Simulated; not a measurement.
# V2Al2B2, a composed functional: a self-consistent calculation at fixed positions

Program: an electronic-structure code (development build), plane waves with its own PAW datasets. The cell is a known structure type with other elements put in, at an estimated volume. It was generated, and needn't be a real material.

## Input

Lengths are in Å, energies in eV and positions fractional. Keys for the starting density, mixing and convergence are left out.

```yaml
crystal:
  lattice:
    - [3.11794, 0.0, 0.0]
    - [1.55897, -6.787732, 0.0]
    - [0.0, 0.0, -3.011161]
  atoms:
    - { symbol: V, position: [0.0891, 0.8218, 0.75] }
    - { symbol: V, position: [0.9109, 0.1782, 0.25] }
    - { symbol: Al, position: [0.304, 0.392, 0.75] }
    - { symbol: Al, position: [0.696, 0.608, 0.25] }
    - { symbol: B, position: [0.465, 0.07, 0.75] }
    - { symbol: B, position: [0.535, 0.93, 0.25] }
kpoints:
  mp_grid: { grid: [6, 3, 6], shift: [0.5, 0.5, 0.5] }
magnetization:
  spin_polarized: false
scf:
  occupations: { method: fermi_dirac }
  lower_state_search: "off"
hamiltonian:
  pseudopotentials: { kind: paw }
  xc: { exchange: { rpw86: 0.76, pbe: 0.24 }, correlation: pbe }
basis:
  ecutwfc: 420
```

## Result

- Free energy: -7268.3738 eV per cell, -1211.3956 eV per atom (its zero depends on the PAW datasets)
- Energy extrapolated to zero smearing: -7268.3145 eV per cell
- Valence electrons: 38
- k-points at the start of the run: 27
- Spin: not polarised

Electrons near each atom are the smooth valence density's integral over a sphere (radii in Å: V 1.40, Al 1.40, B 1.15). The spheres may overlap, only waves up to 11 Å⁻¹ are summed, and the values aren't ionic charges.

| Atom | Electrons |
|---|---|
| V 1 | 12.70 |
| V 2 | 12.70 |
| Al 3 | 2.65 |
| Al 4 | 2.65 |
| B 5 | 3.34 |
| B 6 | 3.34 |

Long-wave Fourier components of the smooth valence density, as its integral over the cell times exp(-iG·r), in electrons:

| h k l | d, Å | Re | Im |
|---|---|---|---|
| 0 1 0 | 6.788 | 11.5 | 0.00 |
| 0 2 0 | 3.394 | -8.83 | 0.00 |
| 1 0 0 | 3.039 | 11.2 | 0.00 |
| 1 1 0 | 3.039 | 11.2 | 0.00 |
| 0 1 1 | 2.752 | -12.6 | 0.00 |
| 0 1 -1 | 2.752 | 12.6 | 0.00 |
| 1 2 0 | 2.567 | -2.96 | 0.00 |
| 1 -1 0 | 2.567 | -2.96 | 0.00 |
| 0 3 0 | 2.263 | -12.2 | 0.00 |
| 0 2 1 | 2.252 | -8.87 | 0.00 |
| 0 2 -1 | 2.252 | 8.87 | 0.00 |
| 1 0 1 | 2.139 | 6.67 | 0.00 |
| 1 0 -1 | 2.139 | -6.67 | 0.00 |
| 1 1 1 | 2.139 | -6.67 | 0.00 |

This state isn't known to be the ground state.
